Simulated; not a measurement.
# Bi2Se8K2P2, PBE: a self-consistent calculation at fixed positions

Program: an electronic-structure code (development build), plane waves with its own PAW datasets. The cell is a known structure type with other elements put in, then strained and with its atoms displaced. It was generated, and needn't be a real material.

## Input

Lengths are in Å, energies in eV and positions fractional. Keys for the starting density, mixing and convergence are left out.

```yaml
crystal:
  lattice:
    - [6.687335, 0.054235, 0.001585]
    - [0.055068, 6.707136, -0.051919]
    - [-2.680098, -0.086101, 8.385017]
  atoms:
    - { symbol: Bi, position: [0.741176, 0.275381, 0.54317] }
    - { symbol: Bi, position: [0.262549, 0.746429, 0.449124] }
    - { symbol: Se, position: [0.099365, 0.264211, 0.846473] }
    - { symbol: Se, position: [0.891208, 0.754469, 0.14791] }
    - { symbol: Se, position: [0.13861, 0.251545, 0.464423] }
    - { symbol: Se, position: [0.896175, 0.751933, 0.548798] }
    - { symbol: Se, position: [0.478903, 0.984587, 0.264348] }
    - { symbol: Se, position: [0.504267, 0.508873, 0.735446] }
    - { symbol: Se, position: [0.520294, 0.999092, 0.74433] }
    - { symbol: Se, position: [0.484206, 0.505052, 0.244623] }
    - { symbol: K, position: [0.765047, 0.250052, 0.059512] }
    - { symbol: K, position: [0.22468, 0.755872, 0.931974] }
    - { symbol: P, position: [0.288864, 0.24709, 0.692395] }
    - { symbol: P, position: [0.686171, 0.767104, 0.302902] }
kpoints:
  mp_grid: { grid: [3, 3, 2], shift: [0.5, 0.5, 0.0] }
magnetization:
  spin_polarized: false
scf:
  occupations: { method: fermi_dirac }
  lower_state_search: "off"
hamiltonian:
  pseudopotentials: { kind: paw }
  xc: pbe
basis:
  ecutwfc: 420
```

## Result

- Free energy: -73135.8857 eV per cell, -5223.9918 eV per atom (its zero depends on the PAW datasets)
- Energy extrapolated to zero smearing: -73135.7902 eV per cell
- Valence electrons: 186
- k-points at the start of the run: 10
- Spin: not polarised

Electrons near each atom are the smooth valence density's integral over a sphere (radii in Å: Bi 1.40, Se 1.40, K 1.40, P 1.39). The spheres may overlap, only waves up to 11 Å⁻¹ are summed, and the values aren't ionic charges.

| Atom | Electrons |
|---|---|
| Bi 1 | 12.63 |
| Bi 2 | 12.64 |
| Se 3 | 15.19 |
| Se 4 | 15.10 |
| Se 5 | 15.40 |
| Se 6 | 15.12 |
| Se 7 | 15.41 |
| Se 8 | 15.08 |
| Se 9 | 15.10 |
| Se 10 | 15.13 |
| K 11 | 7.84 |
| K 12 | 7.84 |
| P 13 | 5.66 |
| P 14 | 5.60 |

Long-wave Fourier components of the smooth valence density, as its integral over the cell times exp(-iG·r), in electrons:

| h k l | d, Å | Re | Im |
|---|---|---|---|
| 0 0 1 | 8.385 | -28.2 | 1.30 |
| 0 1 0 | 6.706 | -2.45 | 3.02 |
| 1 0 0 | 6.370 | -16.1 | -2.78 |
| 1 0 -1 | 6.032 | -8.83 | 0.39 |
| 0 1 -1 | 5.277 | -23.4 | 2.20 |
| 0 1 1 | 5.198 | 24.6 | -1.05 |
| 1 1 0 | 4.644 | -5.59 | -0.66 |
| 1 -1 0 | 4.594 | 4.76 | 1.78 |
| 1 1 -1 | 4.533 | -5.05 | 2.25 |
| 1 0 1 | 4.461 | 7.30 | 5.52 |
| 1 -1 -1 | 4.438 | 8.24 | 2.97 |
| 0 0 2 | 4.192 | -15.4 | -2.81 |
| 1 0 -2 | 4.125 | 20.1 | 0.27 |
| 1 -1 1 | 3.715 | -10.5 | 1.69 |

This state isn't known to be the ground state.
